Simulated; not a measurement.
# Gd2Te8Li2, PBE: a self-consistent calculation at fixed positions

Program: an electronic-structure code (development build), plane waves with its own PAW datasets. The cell is a known structure type with other elements put in, then strained and with its atoms displaced. It was generated, and needn't be a real material.

## Input

Lengths are in Å, energies in eV and positions fractional. Keys for the starting density, mixing and convergence are left out.

```yaml
crystal:
  lattice:
    - [6.325179, 0.009607, -0.013066]
    - [0.009607, 6.261968, -0.028209]
    - [-0.0179, -0.038646, 8.686846]
  atoms:
    - { symbol: Gd, position: [0.23253, 0.238169, 0.508351] }
    - { symbol: Gd, position: [0.737018, 0.746167, 0.514559] }
    - { symbol: Te, position: [0.640898, 0.08708, 0.301215] }
    - { symbol: Te, position: [0.370846, 0.586667, 0.329966] }
    - { symbol: Te, position: [0.918972, 0.395279, 0.315555] }
    - { symbol: Te, position: [0.087466, 0.929242, 0.311903] }
    - { symbol: Te, position: [0.618714, 0.371781, 0.679697] }
    - { symbol: Te, position: [0.370125, 0.874384, 0.698427] }
    - { symbol: Te, position: [0.892273, 0.084767, 0.688916] }
    - { symbol: Te, position: [0.081391, 0.628449, 0.715269] }
    - { symbol: Li, position: [0.280078, 0.220485, 0.00111] }
    - { symbol: Li, position: [0.779527, 0.775011, 0.982035] }
kpoints:
  mp_grid: { grid: [3, 3, 2], shift: [0.5, 0.0, 0.0] }
magnetization:
  spin_polarized: false
scf:
  occupations: { method: fermi_dirac }
  lower_state_search: "off"
hamiltonian:
  pseudopotentials: { kind: paw }
  xc: pbe
basis:
  ecutwfc: 420
```

## Result

- Free energy: -74902.4482 eV per cell, -6241.8707 eV per atom (its zero depends on the PAW datasets)
- Energy extrapolated to zero smearing: -74901.6528 eV per cell
- Valence electrons: 170
- k-points at the start of the run: 10
- Spin: not polarised

Electrons near each atom are the smooth valence density's integral over a sphere (radii in Å: Gd 1.40, Te 1.40, Li 1.40). The spheres may overlap, only waves up to 11 Å⁻¹ are summed, and the values aren't ionic charges.

| Atom | Electrons |
|---|---|
| Gd 1 | 16.23 |
| Gd 2 | 16.20 |
| Te 3 | 14.25 |
| Te 4 | 14.24 |
| Te 5 | 14.30 |
| Te 6 | 14.26 |
| Te 7 | 14.36 |
| Te 8 | 14.42 |
| Te 9 | 14.42 |
| Te 10 | 14.41 |
| Li 11 | 2.16 |
| Li 12 | 2.20 |

Long-wave Fourier components of the smooth valence density, as its integral over the cell times exp(-iG·r), in electrons:

| h k l | d, Å | Re | Im |
|---|---|---|---|
| 0 0 1 | 8.687 | -71.2 | 3.98 |
| 1 0 0 | 6.325 | 9.26 | 1.45 |
| 0 1 0 | 6.262 | 5.64 | 0.33 |
| 1 0 -1 | 5.123 | -1.16 | 0.55 |
| 1 0 1 | 5.103 | -2.00 | -2.60 |
| 0 1 -1 | 5.101 | 7.01 | 1.48 |
| 0 1 1 | 5.058 | -6.49 | 1.49 |
| 1 1 0 | 4.457 | 7.96 | 1.70 |
| 1 -1 0 | 4.443 | -2.27 | 3.32 |
| 0 0 2 | 4.343 | -39.1 | 1.24 |
| 1 1 -1 | 3.980 | 4.88 | 2.64 |
| 1 -1 1 | 3.961 | -3.08 | -6.76 |
| 1 1 1 | 3.950 | 6.26 | 6.18 |
| 1 -1 -1 | 3.950 | -23.1 | -1.13 |

This state isn't known to be the ground state.
